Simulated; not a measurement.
# P6Ba2B2La, r2SCAN: a self-consistent calculation at fixed positions

Program: an electronic-structure code (development build), plane waves with its own PAW datasets. The cell is a known structure type with other elements put in, at an estimated volume. It was generated, and needn't be a real material.

## Input

Lengths are in Å, energies in eV and positions fractional. Keys for the starting density, mixing and convergence are left out.

```yaml
crystal:
  lattice:
    - [0.0, 6.17294, 0.0]
    - [5.475189, -3.08647, 0.0]
    - [-1.77605, 3.08647, -6.570272]
  atoms:
    - { symbol: P, position: [0.278, 0.378, 0.822] }
    - { symbol: P, position: [0.722, 0.622, 0.178] }
    - { symbol: Ba, position: [0.21117, 0.73919, 0.31685] }
    - { symbol: Ba, position: [0.78883, 0.26081, 0.68315] }
    - { symbol: P, position: [0.297, 0.7617, 0.7257] }
    - { symbol: P, position: [0.261, 0.2383, 0.2743] }
    - { symbol: P, position: [0.703, 0.2383, 0.2743] }
    - { symbol: P, position: [0.739, 0.7617, 0.7257] }
    - { symbol: B, position: [0.437, 0.626, 0.752] }
    - { symbol: B, position: [0.563, 0.374, 0.248] }
    - { symbol: La, position: [0.0, 0.0, 0.0] }
kpoints:
  mp_grid: { grid: [4, 4, 3], shift: [0.5, 0.5, 0.5] }
magnetization:
  spin_polarized: false
scf:
  occupations: { method: gaussian, width: 0.0197 }
  lower_state_search: "off"
hamiltonian:
  pseudopotentials: { kind: paw }
  xc: r2scan
basis:
  ecutwfc: 500
```

## Result

- Free energy: -23056.2333 eV per cell, -2096.0212 eV per atom (its zero depends on the PAW datasets)
- Energy extrapolated to zero smearing: -23056.2318 eV per cell
- Valence electrons: 67
- k-points at the start of the run: 24
- Spin: not polarised

Electrons near each atom are the smooth valence density's integral over a sphere (radii in Å: P 1.39, Ba 1.40, B 1.15, La 1.40). The spheres may overlap, only waves up to 11 Å⁻¹ are summed, and the values aren't ionic charges.

| Atom | Electrons |
|---|---|
| P 1 | 5.14 |
| P 2 | 5.14 |
| Ba 3 | 7.42 |
| Ba 4 | 7.42 |
| P 5 | 5.13 |
| P 6 | 5.13 |
| P 7 | 5.13 |
| P 8 | 5.13 |
| B 9 | 4.54 |
| B 10 | 4.54 |
| La 11 | 8.63 |

Long-wave Fourier components of the smooth valence density, as its integral over the cell times exp(-iG·r), in electrons:

| h k l | d, Å | Re | Im |
|---|---|---|---|
| 0 0 1 | 6.570 | 3.58 | 0.00 |
| 0 1 0 | 5.285 | -0.77 | 0.00 |
| 1 0 0 | 5.183 | 2.64 | 0.00 |
| 1 -1 1 | 5.183 | 2.63 | 0.00 |
| 0 1 -1 | 4.771 | 6.20 | 0.00 |
| 1 0 1 | 4.728 | 2.23 | 0.00 |
| 1 -1 0 | 4.728 | 2.26 | 0.00 |
| 0 1 1 | 3.676 | 2.85 | 0.00 |
| 1 0 -1 | 3.626 | 6.74 | 0.00 |
| 1 -1 2 | 3.626 | 6.72 | 0.00 |
| 0 0 2 | 3.285 | -15.0 | 0.00 |
| 0 1 -2 | 3.188 | 9.26 | 0.00 |
| 1 0 2 | 3.185 | 16.8 | 0.00 |
| 1 -1 -1 | 3.185 | 16.8 | 0.00 |

This state isn't known to be the ground state.
